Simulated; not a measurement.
# Cu2Na2K2, a composed functional: a self-consistent calculation at fixed positions

Program: an electronic-structure code (development build), plane waves with its own PAW datasets. The cell is a known structure type with other elements put in, at an estimated volume. It was generated, and needn't be a real material.

## Input

Lengths are in Å, energies in eV and positions fractional. Keys for the starting density, mixing and convergence are left out.

```yaml
crystal:
  lattice:
    - [4.425127, 0.0, 0.0]
    - [0.0, 4.425127, 0.0]
    - [0.0, 0.0, 7.183254]
  atoms:
    - { symbol: Cu, position: [0.75, 0.25, 0.5] }
    - { symbol: Cu, position: [0.25, 0.75, 0.5] }
    - { symbol: Na, position: [0.25, 0.25, 0.166] }
    - { symbol: Na, position: [0.75, 0.75, 0.834] }
    - { symbol: K, position: [0.25, 0.25, 0.723] }
    - { symbol: K, position: [0.75, 0.75, 0.277] }
kpoints:
  mp_grid: { grid: [4, 4, 3], shift: [0.5, 0.5, 0.5] }
magnetization:
  spin_polarized: false
scf:
  occupations: { method: methfessel_paxton, width: 0.0102 }
  lower_state_search: "off"
hamiltonian:
  pseudopotentials: { kind: paw }
  xc: { exchange: r2scan, correlation: pbe }
basis:
  ecutwfc: 500
```

## Result

- Free energy: -19318.3584 eV per cell, -3219.7264 eV per atom (its zero depends on the PAW datasets)
- Energy extrapolated to zero smearing: -19318.3584 eV per cell
- Valence electrons: 74
- k-points at the start of the run: 6
- Spin: not polarised

Electrons near each atom are the smooth valence density's integral over a sphere (radii in Å: Cu 1.40, Na 1.40, K 1.40). The spheres may overlap, only waves up to 11 Å⁻¹ are summed, and the values aren't ionic charges.

| Atom | Electrons |
|---|---|
| Cu 1 | 18.37 |
| Cu 2 | 18.37 |
| Na 3 | 8.31 |
| Na 4 | 8.31 |
| K 5 | 8.01 |
| K 6 | 8.01 |

Long-wave Fourier components of the smooth valence density, as its integral over the cell times exp(-iG·r), in electrons:

| h k l | d, Å | Re | Im |
|---|---|---|---|
| 0 0 1 | 7.183 | -30.5 | 0.00 |
| 0 1 1 | 3.768 | -0.69 | 0.00 |
| 0 1 -1 | 3.768 | 0.69 | 0.00 |
| 1 0 1 | 3.768 | -0.69 | 0.00 |
| 1 0 -1 | 3.768 | 0.69 | 0.00 |
| 0 0 2 | 3.592 | 13.7 | 0.00 |
| 1 1 0 | 3.129 | 5.82 | 0.00 |
| 1 -1 0 | 3.129 | -5.82 | 0.00 |
| 1 1 1 | 2.869 | -33.4 | 0.00 |
| 1 1 -1 | 2.869 | -33.4 | 0.00 |
| 1 -1 1 | 2.869 | 33.4 | 0.00 |
| 1 -1 -1 | 2.869 | 33.4 | 0.00 |
| 0 1 2 | 2.789 | -14.2 | 0.00 |
| 0 1 -2 | 2.789 | 14.2 | 0.00 |

This state isn't known to be the ground state.
